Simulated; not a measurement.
# O4Na2Co2, r2SCAN: a self-consistent calculation at fixed positions

Program: an electronic-structure code (development build), plane waves with its own PAW datasets. The cell is a known structure type with other elements put in, at an estimated volume. It was generated, and needn't be a real material.

## Input

Lengths are in Å, energies in eV and positions fractional. Keys for the starting density, mixing and convergence are left out.

```yaml
crystal:
  lattice:
    - [2.800508, 1.422639, 0.0]
    - [-2.800508, 4.267915, 0.0]
    - [-0.566817, -1.422638, -5.287877]
  atoms:
    - { symbol: O, position: [0.122, 0.361, 0.205] }
    - { symbol: O, position: [0.622, 0.861, 0.205] }
    - { symbol: O, position: [0.378, 0.139, 0.795] }
    - { symbol: O, position: [0.878, 0.639, 0.795] }
    - { symbol: Na, position: [0.25, 0.75, 0.5] }
    - { symbol: Na, position: [0.75, 0.25, 0.5] }
    - { symbol: Co, position: [0.0, 0.0, 0.0], spin: 3.0 }
    - { symbol: Co, position: [0.5, 0.5, 0.0], spin: 3.0 }
kpoints:
  mp_grid: { grid: [6, 4, 4], shift: [0.0, 0.5, 0.0] }
magnetization:
  spin_polarized: true
scf:
  occupations: { method: gaussian, width: 0.0879 }
hamiltonian:
  pseudopotentials: { kind: paw }
  xc: r2scan
basis:
  ecutwfc: 500
```

## Result

- Free energy: -15515.5901 eV per cell, -1939.4488 eV per atom (its zero depends on the PAW datasets)
- Energy extrapolated to zero smearing: -15515.5901 eV per cell
- Valence electrons: 76
- k-points at the start of the run: 48 (the crystal's symmetry wasn't imposed)
- Spin: collinear
- Total spin moment of the cell: about 0.0 μB

Electrons near each atom are the smooth valence density's integral over a sphere (radii in Å: O 0.95, Na 1.40, Co 1.39). The spheres may overlap, only waves up to 11 Å⁻¹ are summed, and the values aren't ionic charges. The spin moments are the program's own, from other spheres that don't overlap.

| Atom | Electrons | Spin moment, μB |
|---|---|---|
| O 1 | 5.67 | 0.01 |
| O 2 | 5.67 | 0.01 |
| O 3 | 5.67 | 0.01 |
| O 4 | 5.67 | 0.01 |
| Na 5 | 8.56 | 0.00 |
| Na 6 | 8.56 | 0.00 |
| Co 7 | 16.95 | -0.03 |
| Co 8 | 16.95 | 0.00 |

Long-wave Fourier components of the smooth valence density, as the integral over the cell of the density times exp(-iG·r), in electrons:

| h k l | d, Å | Re | Im |
|---|---|---|---|
| 0 0 1 | 5.288 | 20.4 | 0.00 |
| 1 -1 0 | 2.785 | 12.2 | 0.00 |
| 0 0 2 | 2.644 | 21.9 | 0.00 |
| 1 -1 -1 | 2.580 | 20.3 | 0.00 |
| 1 1 -1 | 2.491 | 7.40 | 0.00 |
| 0 2 0 | 2.491 | 7.42 | 0.00 |
| 1 1 0 | 2.437 | 19.1 | 0.00 |
| 0 2 -1 | 2.437 | 19.1 | 0.00 |
| 1 -1 1 | 2.362 | 48.1 | 0.00 |
| 1 0 -2 | 2.271 | 0.03 | 0.00 |
| 0 1 2 | 2.173 | 0.03 | 0.00 |
| 1 1 -2 | 2.106 | 42.5 | 0.00 |
| 0 2 1 | 2.106 | 42.6 | 0.00 |
| 1 -1 -2 | 2.028 | 1.36 | 0.00 |

This state isn't known to be the ground state.
